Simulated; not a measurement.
# Gd3S3I3, PBE: a self-consistent calculation at fixed positions

Program: an electronic-structure code (development build), plane waves with its own PAW datasets. The cell is strained, with displaced atoms. It was generated, and needn't be a real material.

## Input

Lengths are in Å, energies in eV and positions fractional. Keys for the starting density, mixing and convergence are left out.

```yaml
crystal:
  lattice:
    - [5.311093, 9.340563, -0.058621]
    - [-5.4159, 9.401073, -0.032894]
    - [-0.010013, -0.020565, 4.076626]
  atoms:
    - { symbol: Gd, position: [0.798818, 0.357052, 0.5709] }
    - { symbol: Gd, position: [0.399264, 0.792145, 0.509362] }
    - { symbol: Gd, position: [0.815549, 0.81916, 0.340667] }
    - { symbol: S, position: [0.171249, 0.199433, 0.511574] }
    - { symbol: S, position: [0.176271, 0.605297, 0.493773] }
    - { symbol: S, position: [0.634632, 0.175665, 0.419699] }
    - { symbol: I, position: [0.481341, 0.976253, 0.942499] }
    - { symbol: I, position: [0.976866, 0.507249, 0.976948] }
    - { symbol: I, position: [0.497552, 0.534002, 0.962874] }
kpoints:
  mp_grid: { grid: [2, 2, 5], shift: [0.0, 0.5, 0.0] }
magnetization:
  spin_polarized: false
scf:
  occupations: { method: cold, width: 0.1914 }
  lower_state_search: "off"
hamiltonian:
  pseudopotentials: { kind: paw }
  xc: pbe
basis:
  ecutwfc: 420
```

## Result

- Free energy: -53221.7908 eV per cell, -5913.5323 eV per atom (its zero depends on the PAW datasets)
- Energy extrapolated to zero smearing: -53221.8259 eV per cell
- Valence electrons: 123
- k-points at the start of the run: 10
- Spin: not polarised

Electrons near each atom are the smooth valence density's integral over a sphere (radii in Å: Gd 1.40, S 1.32, I 1.40). The spheres may overlap, only waves up to 11 Å⁻¹ are summed, and the values aren't ionic charges.

| Atom | Electrons |
|---|---|
| Gd 1 | 15.67 |
| Gd 2 | 15.74 |
| Gd 3 | 15.66 |
| S 4 | 4.91 |
| S 5 | 4.91 |
| S 6 | 4.96 |
| I 7 | 15.04 |
| I 8 | 14.98 |
| I 9 | 15.08 |

Long-wave Fourier components of the smooth valence density, as the integral over the cell of the density times exp(-iG·r), in electrons:

| h k l | d, Å | Re | Im |
|---|---|---|---|
| 1 1 0 | 9.370 | -12.2 | -19.0 |
| 0 1 0 | 9.355 | -15.0 | 17.5 |
| 1 0 0 | 9.264 | -16.3 | 15.5 |
| 1 2 0 | 5.425 | -28.9 | -1.46 |
| 2 1 0 | 5.372 | -31.1 | 12.8 |
| 1 -1 0 | 5.363 | -28.9 | 6.86 |
| 2 2 0 | 4.685 | 12.4 | -22.1 |
| 0 2 0 | 4.677 | 9.37 | 17.4 |
| 2 0 0 | 4.632 | 17.3 | 26.8 |
| 0 0 1 | 4.076 | -6.56 | 2.82 |
| 1 1 -1 | 3.752 | -33.6 | -0.90 |
| 1 0 -1 | 3.744 | -15.0 | 2.18 |
| 0 1 -1 | 3.738 | -21.3 | 8.02 |
| 0 1 1 | 3.736 | -0.68 | -8.72 |

This state isn't known to be the ground state. Spin polarisation was switched off, and a magnetic state may lie much lower.
